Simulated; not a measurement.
# Si2Co2Tb, LDA: a self-consistent calculation at fixed positions

Program: an electronic-structure code (development build), plane waves with its own PAW datasets. The cell is strained, with displaced atoms. It was generated, and needn't be a real material.

## Input

Lengths are in Å, energies in eV and positions fractional. Keys for the starting density, mixing and convergence are left out.

```yaml
crystal:
  lattice:
    - [-0.040499, 4.024853, 0.004385]
    - [3.932354, -0.040499, -0.013628]
    - [1.963008, 1.986681, -4.856231]
  atoms:
    - { symbol: Si, position: [0.395875, 0.331071, 0.226471] }
    - { symbol: Si, position: [0.591741, 0.62268, 0.758433] }
    - { symbol: Co, position: [0.742521, 0.236532, 0.514278] }
    - { symbol: Co, position: [0.265579, 0.805934, 0.467245] }
    - { symbol: Tb, position: [0.012534, 0.993453, 0.979445] }
kpoints:
  mp_grid: { grid: [5, 5, 4], shift: [0.5, 0.5, 0.5] }
magnetization:
  spin_polarized: false
scf:
  occupations: { method: fermi_dirac, width: 0.0241 }
  lower_state_search: "off"
hamiltonian:
  pseudopotentials: { kind: paw }
  xc: lda
basis:
  ecutwfc: 420
```

## Result

- Free energy: -21074.1855 eV per cell, -4214.8371 eV per atom (its zero depends on the PAW datasets)
- Energy extrapolated to zero smearing: -21074.1217 eV per cell
- Valence electrons: 61
- k-points at the start of the run: 50
- Spin: not polarised

Electrons near each atom are the smooth valence density's integral over a sphere (radii in Å: Si 1.40, Co 1.39, Tb 1.40). The spheres may overlap, only waves up to 11 Å⁻¹ are summed, and the values aren't ionic charges.

| Atom | Electrons |
|---|---|
| Si 1 | 4.10 |
| Si 2 | 3.77 |
| Co 3 | 16.86 |
| Co 4 | 17.01 |
| Tb 5 | 16.95 |

Long-wave Fourier components of the smooth valence density, as its integral over the cell times exp(-iG·r), in electrons:

| h k l | d, Å | Re | Im |
|---|---|---|---|
| 0 0 1 | 4.851 | -14.0 | 0.27 |
| 1 0 0 | 3.720 | 8.48 | -1.14 |
| 1 0 1 | 3.714 | 9.02 | 0.41 |
| 0 1 1 | 3.653 | 8.31 | 1.82 |
| 0 1 0 | 3.635 | 17.2 | -0.56 |
| 1 -1 0 | 2.841 | -11.3 | -4.19 |
| 1 1 1 | 2.784 | -11.3 | 3.88 |
| 1 0 -1 | 2.524 | 15.4 | -2.47 |
| 1 0 2 | 2.518 | 15.7 | 2.33 |
| 0 1 2 | 2.506 | 8.16 | 3.11 |
| 0 1 -1 | 2.489 | 2.61 | 0.81 |
| 1 -1 -1 | 2.459 | 32.2 | -1.31 |
| 1 -1 1 | 2.445 | 30.5 | 3.67 |
| 0 0 2 | 2.426 | 29.3 | 4.84 |

This state isn't known to be the ground state.
